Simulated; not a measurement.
# Rh6B2Tm2, r2SCAN: a self-consistent calculation at fixed positions

Program: an electronic-structure code (development build), plane waves with its own PAW datasets. The cell matches entry 1511316 of the Crystallography Open Database, at 0.981 times its volume per atom.

## Input

Lengths are in Å, energies in eV and positions fractional. Keys for the starting density, mixing and convergence are left out.

```yaml
crystal:
  lattice:
    - [4.10200834, 4.10200834, 0.0]
    - [0.0, 4.10200834, 4.10200834]
    - [4.10200834, 0.0, 4.10200834]
  atoms:
    - { symbol: Rh, position: [0.0, 0.5, 0.0] }
    - { symbol: Rh, position: [0.5, 0.0, 0.5] }
    - { symbol: Rh, position: [0.0, 0.0, 0.5] }
    - { symbol: Rh, position: [0.5, 0.5, 0.0] }
    - { symbol: Rh, position: [0.0, 0.5, 0.5] }
    - { symbol: Rh, position: [0.5, 0.0, 0.0] }
    - { symbol: B, position: [0.25, 0.25, 0.25] }
    - { symbol: B, position: [0.75, 0.75, 0.75] }
    - { symbol: Tm, position: [0.0, 0.0, 0.0] }
    - { symbol: Tm, position: [0.5, 0.5, 0.5] }
kpoints:
  mp_grid: { grid: [4, 4, 4], shift: [0.0, 0.0, 0.0] }
magnetization:
  spin_polarized: true
scf:
  occupations: { method: methfessel_paxton, width: 0.1097 }
hamiltonian:
  pseudopotentials: { kind: paw }
  xc: r2scan
basis:
  ecutwfc: 500
```

## Result

- Free energy: -64658.1271 eV per cell, -6465.8127 eV per atom (its zero depends on the PAW datasets)
- Energy extrapolated to zero smearing: -64658.1276 eV per cell
- Valence electrons: 154
- k-points at the start of the run: 36 (the crystal's symmetry wasn't imposed)
- Spin: collinear
- Total spin moment of the cell: about 4.3 μB

Electrons near each atom are the smooth valence density's integral over a sphere (radii in Å: Rh 1.40, B 1.15, Tm 1.40). The spheres may overlap, only waves up to 11 Å⁻¹ are summed, and the values aren't ionic charges. The spin moments are the program's own, from other spheres that don't overlap.

| Atom | Electrons | Spin moment, μB |
|---|---|---|
| Rh 1 | 16.63 | 0.09 |
| Rh 2 | 16.63 | 0.09 |
| Rh 3 | 16.63 | 0.09 |
| Rh 4 | 16.63 | 0.09 |
| Rh 5 | 16.63 | 0.09 |
| Rh 6 | 16.63 | 0.09 |
| B 7 | 3.66 | -0.01 |
| B 8 | 3.66 | -0.01 |
| Tm 9 | 20.91 | 1.87 |
| Tm 10 | 20.91 | 1.87 |

Long-wave Fourier components of the smooth valence density, as its integral over the cell times exp(-iG·r), in electrons:

| h k l | d, Å | Re | Im |
|---|---|---|---|
| 0 1 1 | 4.102 | 6.23 | 0.00 |
| 1 0 1 | 4.102 | 6.23 | 0.00 |
| 1 1 0 | 4.102 | 6.23 | 0.00 |
| 1 2 1 | 2.901 | 12.3 | 0.00 |
| 2 1 1 | 2.901 | 12.3 | 0.00 |
| 0 1 -1 | 2.901 | 12.3 | 0.00 |
| 1 0 -1 | 2.901 | 12.3 | 0.00 |
| 1 1 2 | 2.901 | 12.3 | 0.00 |
| 1 -1 0 | 2.901 | 12.3 | 0.00 |
| 0 0 2 | 2.368 | 75.3 | 0.00 |
| 0 2 0 | 2.368 | 75.3 | 0.00 |
| 2 0 0 | 2.368 | 75.3 | 0.00 |
| 2 2 2 | 2.368 | 75.3 | 0.00 |
| 0 2 2 | 2.051 | 66.0 | 0.00 |

This state isn't known to be the ground state. An open f shell has many self-consistent states, and a run often ends in a higher one.
